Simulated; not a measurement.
# V4Zr2, r2SCAN: a self-consistent calculation at fixed positions

Program: an electronic-structure code (development build), plane waves with its own PAW datasets. The cell matches entry 1540829 of the Crystallography Open Database, at 0.991 times its volume per atom.

## Input

Lengths are in Å, energies in eV and positions fractional. Keys for the starting density, mixing and convergence are left out.

```yaml
crystal:
  lattice:
    - [0.0, 3.698775, 3.698775]
    - [3.698775, 0.0, 3.698775]
    - [3.698775, 3.698775, 0.0]
  atoms:
    - { symbol: V, position: [0.625, 0.625, 0.625] }
    - { symbol: V, position: [0.125, 0.625, 0.625] }
    - { symbol: V, position: [0.625, 0.625, 0.125] }
    - { symbol: V, position: [0.625, 0.125, 0.625] }
    - { symbol: Zr, position: [0.0, 0.0, 0.0] }
    - { symbol: Zr, position: [0.25, 0.25, 0.25] }
kpoints:
  mp_grid: { grid: [4, 4, 4], shift: [0.0, 0.0, 0.0] }
magnetization:
  spin_polarized: false
scf:
  occupations: { method: fermi_dirac }
  lower_state_search: "off"
hamiltonian:
  pseudopotentials: { kind: paw }
  xc: r2scan
basis:
  ecutwfc: 500
```

## Result

- Free energy: -20058.0051 eV per cell, -3343.0009 eV per atom (its zero depends on the PAW datasets)
- Energy extrapolated to zero smearing: -20057.8005 eV per cell
- Valence electrons: 76
- k-points at the start of the run: 8
- Spin: not polarised

Electrons near each atom are the smooth valence density's integral over a sphere (radii in Å: V 1.40, Zr 1.40). The spheres may overlap, only waves up to 11 Å⁻¹ are summed, and the values aren't ionic charges.

| Atom | Electrons |
|---|---|
| V 1 | 12.38 |
| V 2 | 12.38 |
| V 3 | 12.38 |
| V 4 | 12.38 |
| Zr 5 | 10.06 |
| Zr 6 | 10.06 |

Long-wave Fourier components of the smooth valence density, as its integral over the cell times exp(-iG·r), in electrons:

| h k l | d, Å | Re | Im |
|---|---|---|---|
| 0 0 1 | 4.271 | -6.29 | 6.29 |
| 0 1 0 | 4.271 | -6.29 | 6.29 |
| 1 0 0 | 4.271 | -6.29 | 6.29 |
| 1 1 1 | 4.271 | -6.29 | -6.29 |
| 0 1 -1 | 2.615 | 9.90 | 0.00 |
| 1 0 -1 | 2.615 | 9.90 | 0.00 |
| 1 1 2 | 2.615 | 9.90 | 0.00 |
| 1 2 1 | 2.615 | 9.90 | 0.00 |
| 1 -1 0 | 2.615 | 9.90 | 0.00 |
| 2 1 1 | 2.615 | 9.90 | 0.00 |
| 0 1 2 | 2.230 | 12.8 | 12.8 |
| 0 2 1 | 2.230 | 12.8 | 12.8 |
| 1 0 2 | 2.230 | 12.8 | 12.8 |
| 1 1 -1 | 2.230 | 12.8 | -12.8 |

This state isn't known to be the ground state.
